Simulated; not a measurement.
# Ba2O6Pb2, r2SCAN: a self-consistent calculation at fixed positions

Program: an electronic-structure code (development build), plane waves with its own PAW datasets. The cell matches entry 1528128 of the Crystallography Open Database, at 0.985 times its volume per atom.

## Input

Lengths are in Å, energies in eV and positions fractional. Keys for the starting density, mixing and convergence are left out.

```yaml
crystal:
  lattice:
    - [-2.988399, 4.216692, 3.016258]
    - [5.976798, 0.0, 0.0]
    - [2.988399, 4.216692, -3.016258]
  atoms:
    - { symbol: Ba, position: [0.2467, 0.9967, 0.2533] }
    - { symbol: Ba, position: [0.7533, 0.0033, 0.7467] }
    - { symbol: O, position: [0.2187, 0.5, 0.7187] }
    - { symbol: O, position: [0.7813, 0.0, 0.2813] }
    - { symbol: O, position: [0.7813, 0.5, 0.2813] }
    - { symbol: O, position: [0.2187, 0.0, 0.7187] }
    - { symbol: O, position: [0.6953, 0.4453, 0.8047] }
    - { symbol: O, position: [0.3047, 0.5547, 0.1953] }
    - { symbol: Pb, position: [0.5, 0.5, 0.5] }
    - { symbol: Pb, position: [0.0, 0.5, 0.0] }
kpoints:
  mp_grid: { grid: [4, 4, 4], shift: [0.0, 0.0, 0.0] }
magnetization:
  spin_polarized: false
scf:
  occupations: { method: fermi_dirac }
  lower_state_search: "off"
hamiltonian:
  pseudopotentials: { kind: paw }
  xc: r2scan
basis:
  ecutwfc: 500
```

## Result

- Free energy: -39185.5819 eV per cell, -3918.5582 eV per atom (its zero depends on the PAW datasets)
- Energy extrapolated to zero smearing: -39185.5762 eV per cell
- Valence electrons: 84
- k-points at the start of the run: 18
- Spin: not polarised

Electrons near each atom are the smooth valence density's integral over a sphere (radii in Å: Ba 1.40, O 0.95, Pb 1.40). The spheres may overlap, only waves up to 11 Å⁻¹ are summed, and the values aren't ionic charges.

| Atom | Electrons |
|---|---|
| Ba 1 | 7.37 |
| Ba 2 | 7.37 |
| O 3 | 5.70 |
| O 4 | 5.70 |
| O 5 | 5.70 |
| O 6 | 5.70 |
| O 7 | 5.70 |
| O 8 | 5.70 |
| Pb 9 | 12.27 |
| Pb 10 | 12.27 |

Long-wave Fourier components of the smooth valence density, as its integral over the cell times exp(-iG·r), in electrons:

| h k l | d, Å | Re | Im |
|---|---|---|---|
| 0 0 1 | 4.907 | -0.87 | 0.00 |
| 1 0 0 | 4.907 | 0.87 | 0.00 |
| 0 1 0 | 4.246 | -18.3 | 0.00 |
| 1 -1 -1 | 4.246 | -18.3 | 0.00 |
| 1 0 1 | 4.217 | 17.3 | 0.00 |
| 1 0 -1 | 3.016 | 10.5 | 0.00 |
| 0 1 2 | 2.992 | -13.0 | 0.00 |
| 1 -1 1 | 2.992 | -13.0 | 0.00 |
| 1 1 1 | 2.992 | -13.0 | 0.00 |
| 2 -1 0 | 2.992 | -13.0 | 0.00 |
| 1 -2 -1 | 2.988 | 12.4 | 0.00 |
| 0 1 -1 | 2.565 | -5.34 | 0.00 |
| 1 1 0 | 2.565 | 5.34 | 0.00 |
| 1 -1 -2 | 2.565 | -5.34 | 0.00 |

This state isn't known to be the ground state.
